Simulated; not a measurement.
# N8TaMo7, a composed functional: a self-consistent calculation at fixed positions

Program: an electronic-structure code (development build), plane waves with its own PAW datasets. The cell is a crystal's, with a point defect. It was generated, and needn't be a real material.

## Input

Lengths are in Å, energies in eV and positions fractional. Keys for the starting density, mixing and convergence are left out.

```yaml
crystal:
  lattice:
    - [2.934695, 5.082066, 0.001282]
    - [-5.868536, -0.000499, -0.000877]
    - [0.000859, 0.000955, 5.746806]
  atoms:
    - { symbol: "N", position: [0.667713, 0.329467, 0.82475] }
    - { symbol: "N", position: [0.331947, 0.675097, 0.328282] }
    - { symbol: Ta, position: [0.989244, 0.997881, 0.542015] }
    - { symbol: Mo, position: [0.990167, 0.990008, 0.054606] }
    - { symbol: Mo, position: [0.510859, 0.028691, 0.55827] }
    - { symbol: Mo, position: [0.481706, 0.509606, 0.056846] }
    - { symbol: Mo, position: [0.968987, 0.483614, 0.560708] }
    - { symbol: Mo, position: [0.4904, 0.973922, 0.048482] }
    - { symbol: Mo, position: [0.512239, 0.485421, 0.55355] }
    - { symbol: Mo, position: [0.004665, 0.507483, 0.050745] }
    - { symbol: "N", position: [0.835251, 0.668412, 0.301202] }
    - { symbol: "N", position: [0.167603, 0.84266, 0.784913] }
    - { symbol: "N", position: [0.33104, 0.164813, 0.30576] }
    - { symbol: "N", position: [0.178006, 0.351148, 0.801049] }
    - { symbol: "N", position: [0.842985, 0.183195, 0.28957] }
    - { symbol: "N", position: [0.679272, 0.828546, 0.805575] }
kpoints:
  mp_grid: { grid: [4, 4, 3], shift: [0.0, 0.0, 0.0] }
magnetization:
  spin_polarized: false
scf:
  occupations: { method: fermi_dirac, width: 0.039 }
  lower_state_search: "off"
hamiltonian:
  pseudopotentials: { kind: paw }
  xc: { exchange: { rpbe: 0.36, slater: 0.64 }, correlation: lda }
basis:
  ecutwfc: 420
```

## Result

- Free energy: -47178.2682 eV per cell, -2948.6418 eV per atom (its zero depends on the PAW datasets)
- Energy extrapolated to zero smearing: -47178.2452 eV per cell
- Valence electrons: 151
- k-points at the start of the run: 26
- Spin: not polarised

Electrons near each atom are the smooth valence density's integral over a sphere (radii in Å: N 1.02, Ta 1.40, Mo 1.40). The spheres may overlap, only waves up to 11 Å⁻¹ are summed, and the values aren't ionic charges.

| Atom | Electrons |
|---|---|
| N 1 | 5.00 |
| N 2 | 4.90 |
| Ta 3 | 11.60 |
| Mo 4 | 12.98 |
| Mo 5 | 13.04 |
| Mo 6 | 12.96 |
| Mo 7 | 13.05 |
| Mo 8 | 12.92 |
| Mo 9 | 13.03 |
| Mo 10 | 12.98 |
| N 11 | 5.01 |
| N 12 | 4.96 |
| N 13 | 4.97 |
| N 14 | 4.94 |
| N 15 | 4.98 |
| N 16 | 4.99 |

Long-wave Fourier components of the smooth valence density, as its integral over the cell times exp(-iG·r), in electrons:

| h k l | d, Å | Re | Im |
|---|---|---|---|
| 0 0 1 | 5.747 | 0.97 | 0.05 |
| 1 -1 0 | 5.083 | -1.37 | -1.15 |
| 1 0 0 | 5.082 | -0.86 | 2.67 |
| 0 1 0 | 5.082 | -1.68 | -0.21 |
| 1 -1 1 | 3.808 | 2.49 | 3.35 |
| 1 0 1 | 3.808 | -0.23 | -4.29 |
| 0 1 -1 | 3.807 | -0.78 | 5.88 |
| 0 1 1 | 3.807 | 2.40 | 4.07 |
| 1 -1 -1 | 3.806 | -1.07 | 6.78 |
| 1 0 -1 | 3.806 | 2.46 | -1.90 |
| 2 -1 0 | 2.934 | -0.28 | -0.70 |
| 1 -2 0 | 2.934 | -0.04 | -1.52 |
| 1 1 0 | 2.934 | -0.41 | 0.45 |
| 0 0 2 | 2.873 | 25.5 | -19.5 |

This state isn't known to be the ground state.
